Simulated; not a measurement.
# Cd2Ge2Li4S8, a composed functional: a self-consistent calculation at fixed positions

Program: an electronic-structure code (development build), plane waves with its own PAW datasets. The cell is strained, with displaced atoms. It was generated, and needn't be a real material.

## Input

Lengths are in Å, energies in eV and positions fractional. Keys for the starting density, mixing and convergence are left out.

```yaml
crystal:
  lattice:
    - [7.993008, 0.185279, 0.078324]
    - [0.164024, 7.14842, 0.10818]
    - [0.06447, 0.100583, 6.069041]
  atoms:
    - { symbol: Cd, position: [0.97099, 0.851324, 0.369584] }
    - { symbol: Cd, position: [0.505792, 0.135403, 0.870952] }
    - { symbol: Ge, position: [0.492749, 0.859573, 0.362989] }
    - { symbol: Ge, position: [0.006285, 0.164959, 0.877757] }
    - { symbol: Li, position: [0.763909, 0.661194, 0.884724] }
    - { symbol: Li, position: [0.765625, 0.326723, 0.362228] }
    - { symbol: Li, position: [0.235116, 0.685683, 0.879411] }
    - { symbol: Li, position: [0.2668, 0.331118, 0.400153] }
    - { symbol: S, position: [0.998183, 0.853672, 0.780832] }
    - { symbol: S, position: [0.503593, 0.155956, 0.292268] }
    - { symbol: S, position: [0.733727, 0.670115, 0.256783] }
    - { symbol: S, position: [0.75719, 0.319432, 0.748683] }
    - { symbol: S, position: [0.2727, 0.69234, 0.25536] }
    - { symbol: S, position: [0.225983, 0.344976, 0.747154] }
    - { symbol: S, position: [0.49294, 0.819104, 0.729513] }
    - { symbol: S, position: [0.008009, 0.204322, 0.212485] }
kpoints:
  mp_grid: { grid: [3, 3, 3], shift: [0.0, 0.0, 0.0] }
magnetization:
  spin_polarized: false
scf:
  occupations: { method: fermi_dirac }
  lower_state_search: "off"
hamiltonian:
  pseudopotentials: { kind: paw }
  xc:
    exchange: { pbe: { weight: 1.0, kappa: 1.126, mu: 0.1174 } }
    correlation: pbesol
basis:
  ecutwfc: 420
```

## Result

- Free energy: -32761.5162 eV per cell, -2047.5948 eV per atom (its zero depends on the PAW datasets)
- Energy extrapolated to zero smearing: -32761.5162 eV per cell
- Valence electrons: 128
- k-points at the start of the run: 14
- Spin: not polarised

Electrons near each atom are the smooth valence density's integral over a sphere (radii in Å: Cd 1.40, Ge 1.40, Li 1.40, S 1.32). The spheres may overlap, only waves up to 11 Å⁻¹ are summed, and the values aren't ionic charges.

| Atom | Electrons |
|---|---|
| Cd 1 | 18.71 |
| Cd 2 | 18.74 |
| Ge 3 | 13.23 |
| Ge 4 | 13.26 |
| Li 5 | 2.83 |
| Li 6 | 2.95 |
| Li 7 | 2.99 |
| Li 8 | 3.05 |
| S 9 | 5.35 |
| S 10 | 5.43 |
| S 11 | 5.33 |
| S 12 | 5.31 |
| S 13 | 5.29 |
| S 14 | 5.31 |
| S 15 | 5.38 |
| S 16 | 5.50 |

Long-wave Fourier components of the smooth valence density, as the integral over the cell of the density times exp(-iG·r), in electrons:

| h k l | d, Å | Re | Im |
|---|---|---|---|
| 1 0 0 | 7.986 | -0.10 | 2.70 |
| 0 1 0 | 7.140 | 33.0 | -0.17 |
| 0 0 1 | 6.066 | 0.67 | -0.61 |
| 1 1 0 | 5.448 | -4.55 | 5.85 |
| 1 -1 0 | 5.206 | -2.25 | -3.07 |
| 1 0 1 | 4.876 | -0.67 | -6.44 |
| 1 0 -1 | 4.786 | -4.97 | 3.91 |
| 0 1 1 | 4.695 | 28.0 | -25.4 |
| 0 1 -1 | 4.554 | -27.0 | -24.1 |
| 1 1 1 | 4.129 | -1.82 | -6.06 |
| 2 0 0 | 3.993 | 43.6 | 4.80 |
| 1 1 -1 | 3.981 | -1.91 | -0.58 |
| 1 -1 -1 | 3.970 | -4.93 | 6.63 |
| 1 -1 1 | 3.931 | -5.31 | -5.13 |

This state isn't known to be the ground state.
